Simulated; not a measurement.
# C5NOH5, BLYP: a self-consistent calculation at fixed positions

Program: an electronic-structure code (development build), plane waves with its own PAW datasets. The system is an isolated atom, molecule or cluster in a periodic box.

## Input

Lengths are in Å, energies in eV and positions fractional. Keys for the starting density, mixing and convergence are left out.

```yaml
crystal:
  lattice:
    - [13.732676, 0.0, 0.0]
    - [0.0, 14.067885, 0.0]
    - [0.0, 0.0, 14.672927]
  atoms:
    - { symbol: C, position: [0.483402914, 0.59160516, 0.446407862] }
    - { symbol: "N", position: [0.437647883, 0.621261747, 0.513853303] }
    - { symbol: C, position: [0.420112624, 0.570515836, 0.589175593] }
    - { symbol: C, position: [0.451827273, 0.476382826, 0.585006146] }
    - { symbol: C, position: [0.508884021, 0.437969688, 0.510772598] }
    - { symbol: C, position: [0.508954675, 0.4985021, 0.435574593] }
    - { symbol: O, position: [0.553384163, 0.46324031, 0.354326835] }
    - { symbol: H, position: [0.485351811, 0.630434036, 0.384787771] }
    - { symbol: H, position: [0.37858693, 0.591908572, 0.645184012] }
    - { symbol: H, position: [0.442973805, 0.42565586, 0.645673165] }
    - { symbol: H, position: [0.525605069, 0.369565964, 0.506169614] }
    - { symbol: H, position: [0.62141307, 0.453789988, 0.377120321] }
kpoints:
  mp_grid: { grid: [1, 1, 1], shift: [0.0, 0.0, 0.0] }
magnetization:
  spin_polarized: false
scf:
  occupations: { method: fixed }
  lower_state_search: "off"
hamiltonian:
  pseudopotentials: { kind: paw }
  xc: blyp
basis:
  ecutwfc: 420
```

## Result

- Free energy: -2291.1185 eV per cell, -190.9265 eV per atom (its zero depends on the PAW datasets)
- Valence electrons: 36
- k-points at the start of the run: 1
- Spin: not polarised

Electrons near each atom are the smooth valence density's integral over a sphere (radii in Å: C 1.06, N 1.02, O 0.95, H 0.66). The spheres may overlap, only waves up to 11 Å⁻¹ are summed, and the values aren't ionic charges.

| Atom | Electrons |
|---|---|
| C 1 | 5.22 |
| N 2 | 5.65 |
| C 3 | 4.88 |
| C 4 | 4.54 |
| C 5 | 4.72 |
| C 6 | 4.89 |
| O 7 | 5.90 |
| H 8 | 0.93 |
| H 9 | 0.93 |
| H 10 | 0.81 |
| H 11 | 1.00 |
| H 12 | 0.97 |

Long-wave Fourier components of the smooth valence density, as its integral over the cell times exp(-iG·r), in electrons:

| h k l | d, Å | Re | Im |
|---|---|---|---|
| 0 0 1 | 14.673 | -29.9 | -2.57 |
| 0 1 0 | 14.068 | -31.3 | 3.66 |
| 1 0 0 | 13.733 | -33.2 | -3.30 |
| 0 1 1 | 10.155 | 24.8 | -1.16 |
| 0 1 -1 | 10.155 | 26.8 | -6.26 |
| 1 0 1 | 10.026 | 31.9 | 6.07 |
| 1 0 -1 | 10.026 | 23.4 | 0.60 |
| 1 1 0 | 9.827 | 32.1 | -0.76 |
| 1 -1 0 | 9.827 | 25.7 | 5.52 |
| 1 1 1 | 8.165 | -29.9 | -1.90 |
| 1 1 -1 | 8.165 | -23.4 | 3.36 |
| 1 -1 1 | 8.165 | -25.8 | -8.40 |
| 1 -1 -1 | 8.165 | -16.6 | -3.03 |
| 0 0 2 | 7.337 | 16.0 | 2.50 |

This state isn't known to be the ground state.
